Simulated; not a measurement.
# WBr6YRb2, r2SCAN: a self-consistent calculation at fixed positions

Program: an electronic-structure code (development build), plane waves with its own PAW datasets. The cell is a known structure type with other elements put in, then strained and with its atoms displaced. It was generated, and needn't be a real material.

## Input

Lengths are in Å, energies in eV and positions fractional. Keys for the starting density, mixing and convergence are left out.

```yaml
crystal:
  lattice:
    - [0.064708, 5.586234, 5.765275]
    - [5.635059, 0.152452, 5.677531]
    - [5.645841, 5.509272, 0.141669]
  atoms:
    - { symbol: W, position: [0.481326, 0.502887, 0.500403] }
    - { symbol: Br, position: [0.72229, 0.235492, 0.241522] }
    - { symbol: Br, position: [0.268611, 0.740112, 0.252701] }
    - { symbol: Br, position: [0.215222, 0.763582, 0.766519] }
    - { symbol: Br, position: [0.793211, 0.266272, 0.709774] }
    - { symbol: Br, position: [0.234383, 0.267069, 0.723691] }
    - { symbol: Br, position: [0.743949, 0.746228, 0.305776] }
    - { symbol: "Y", position: [0.020732, 0.984441, 0.989779] }
    - { symbol: Rb, position: [0.231399, 0.271213, 0.23734] }
    - { symbol: Rb, position: [0.732554, 0.715014, 0.790779] }
kpoints:
  mp_grid: { grid: [3, 3, 3], shift: [0.5, 0.5, 0.5] }
magnetization:
  spin_polarized: false
scf:
  occupations: { method: methfessel_paxton, width: 0.012 }
  lower_state_search: "off"
hamiltonian:
  pseudopotentials: { kind: paw }
  xc: r2scan
total_charge: 2
basis:
  ecutwfc: 500
```

## Result

- Free energy: -37590.8781 eV per cell, -3759.0878 eV per atom (its zero depends on the PAW datasets)
- Energy extrapolated to zero smearing: -37590.8781 eV per cell
- Valence electrons: 83
- k-points at the start of the run: 14
- Spin: not polarised

Electrons near each atom are the smooth valence density's integral over a sphere (radii in Å: W 1.40, Br 1.40, Y 1.40, Rb 1.40). The spheres may overlap, only waves up to 11 Å⁻¹ are summed, and the values aren't ionic charges.

| Atom | Electrons |
|---|---|
| W 1 | 11.73 |
| Br 2 | 6.04 |
| Br 3 | 6.13 |
| Br 4 | 6.13 |
| Br 5 | 6.06 |
| Br 6 | 6.07 |
| Br 7 | 6.03 |
| Y 8 | 8.74 |
| Rb 9 | 7.41 |
| Rb 10 | 7.41 |

Long-wave Fourier components of the smooth valence density, as its integral over the cell times exp(-iG·r), in electrons:

| h k l | d, Å | Re | Im |
|---|---|---|---|
| 1 1 1 | 6.576 | 1.73 | -0.69 |
| 1 0 0 | 6.475 | -1.41 | -2.41 |
| 0 0 1 | 6.357 | -4.14 | 0.41 |
| 0 1 0 | 6.338 | -6.17 | 0.91 |
| 1 1 0 | 5.647 | 16.2 | -1.70 |
| 0 1 1 | 5.607 | 16.1 | 1.62 |
| 1 0 1 | 5.468 | 15.9 | 2.85 |
| 2 1 1 | 4.011 | 18.2 | 8.89 |
| 1 2 1 | 3.997 | 18.4 | 1.34 |
| 1 0 -1 | 3.961 | 17.8 | -3.74 |
| 1 1 2 | 3.941 | 17.4 | -1.17 |
| 1 -1 0 | 3.889 | 18.0 | 1.27 |
| 0 1 -1 | 3.850 | 18.0 | 2.28 |
| 2 2 1 | 3.446 | -2.52 | -1.80 |

This state isn't known to be the ground state.
